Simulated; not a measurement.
# Bi4Ce2Au2C2H4Cl2F2, PBE: a self-consistent calculation at fixed positions

Program: an electronic-structure code (development build), plane waves with its own PAW datasets. The cell is a stack of two films. It was generated, and needn't be a real material.

## Input

Lengths are in Å, energies in eV and positions fractional. Keys for the starting density, mixing and convergence are left out.

```yaml
crystal:
  lattice:
    - [4.945473, -0.002645, -0.004911]
    - [0.002406, -4.518195, -0.047383]
    - [-0.01734, 0.183952, 17.467517]
  atoms:
    - { symbol: Bi, position: [0.047014, 0.244081, 0.104502] }
    - { symbol: Bi, position: [0.576445, 0.721333, 0.325781] }
    - { symbol: Ce, position: [0.542759, 0.726919, 0.08044] }
    - { symbol: Ce, position: [0.04239, 0.239197, 0.361037] }
    - { symbol: Bi, position: [0.07528, 0.70817, 0.508846] }
    - { symbol: Bi, position: [0.569508, 0.245806, 0.512602] }
    - { symbol: Au, position: [0.06092, 0.758816, 0.215951] }
    - { symbol: Au, position: [0.55161, 0.247998, 0.217696] }
    - { symbol: C, position: [0.581919, 0.294033, 0.957568] }
    - { symbol: C, position: [0.009171, 0.800337, 0.811304] }
    - { symbol: H, position: [0.556331, 0.053266, 0.936915] }
    - { symbol: H, position: [0.058731, 0.588074, 0.829044] }
    - { symbol: H, position: [0.191695, 0.353109, 0.610545] }
    - { symbol: H, position: [0.860235, 0.819271, 0.788267] }
    - { symbol: Cl, position: [0.728997, 0.442289, 0.65451] }
    - { symbol: Cl, position: [0.294461, 0.931336, 0.749155] }
    - { symbol: F, position: [0.554556, 0.491919, 0.89099] }
    - { symbol: F, position: [0.057424, 0.983522, 0.876686] }
kpoints:
  mp_grid: { grid: [4, 4, 1], shift: [0.0, 0.0, 0.0] }
magnetization:
  spin_polarized: false
scf:
  occupations: { method: fermi_dirac }
  lower_state_search: "off"
hamiltonian:
  pseudopotentials: { kind: paw }
  xc: pbe
basis:
  ecutwfc: 420
```

## Result

- Free energy: -93373.9760 eV per cell, -5187.4431 eV per atom (its zero depends on the PAW datasets)
- Energy extrapolated to zero smearing: -93373.6513 eV per cell
- Valence electrons: 162
- k-points at the start of the run: 10
- Spin: not polarised

Electrons near each atom are the smooth valence density's integral over a sphere (radii in Å: Bi 1.40, Ce 1.40, Au 1.40, C 1.06, H 0.66, Cl 1.28, F 0.96). The spheres may overlap, only waves up to 11 Å⁻¹ are summed, and the values aren't ionic charges.

| Atom | Electrons |
|---|---|
| Bi 1 | 12.86 |
| Bi 2 | 12.88 |
| Ce 3 | 9.24 |
| Ce 4 | 9.28 |
| Bi 5 | 12.77 |
| Bi 6 | 12.71 |
| Au 7 | 17.78 |
| Au 8 | 17.80 |
| C 9 | 3.77 |
| C 10 | 4.80 |
| H 11 | 0.81 |
| H 12 | 0.94 |
| H 13 | 0.46 |
| H 14 | 1.26 |
| Cl 15 | 6.11 |
| Cl 16 | 6.23 |
| F 17 | 6.68 |
| F 18 | 6.78 |

Long-wave Fourier components of the smooth valence density, as its integral over the cell times exp(-iG·r), in electrons:

| h k l | d, Å | Re | Im |
|---|---|---|---|
| 0 0 1 | 17.465 | -1.39 | -41.7 |
| 0 0 2 | 8.732 | -13.7 | -6.06 |
| 0 0 3 | 5.822 | -30.9 | 16.7 |
| 1 0 0 | 4.946 | -0.65 | 2.00 |
| 1 0 -1 | 4.761 | -1.94 | -4.12 |
| 1 0 1 | 4.756 | 1.96 | -0.52 |
| 0 1 0 | 4.517 | -4.00 | 0.04 |
| 0 1 -1 | 4.396 | 7.58 | -3.95 |
| 0 0 4 | 4.366 | 8.04 | -2.91 |
| 0 1 1 | 4.351 | 2.99 | -0.21 |
| 1 0 -2 | 4.307 | -0.81 | 5.50 |
| 1 0 2 | 4.300 | -2.11 | -0.62 |
| 0 1 -2 | 4.047 | 2.14 | -15.2 |
| 0 1 2 | 3.978 | -16.8 | -6.57 |

This state isn't known to be the ground state.
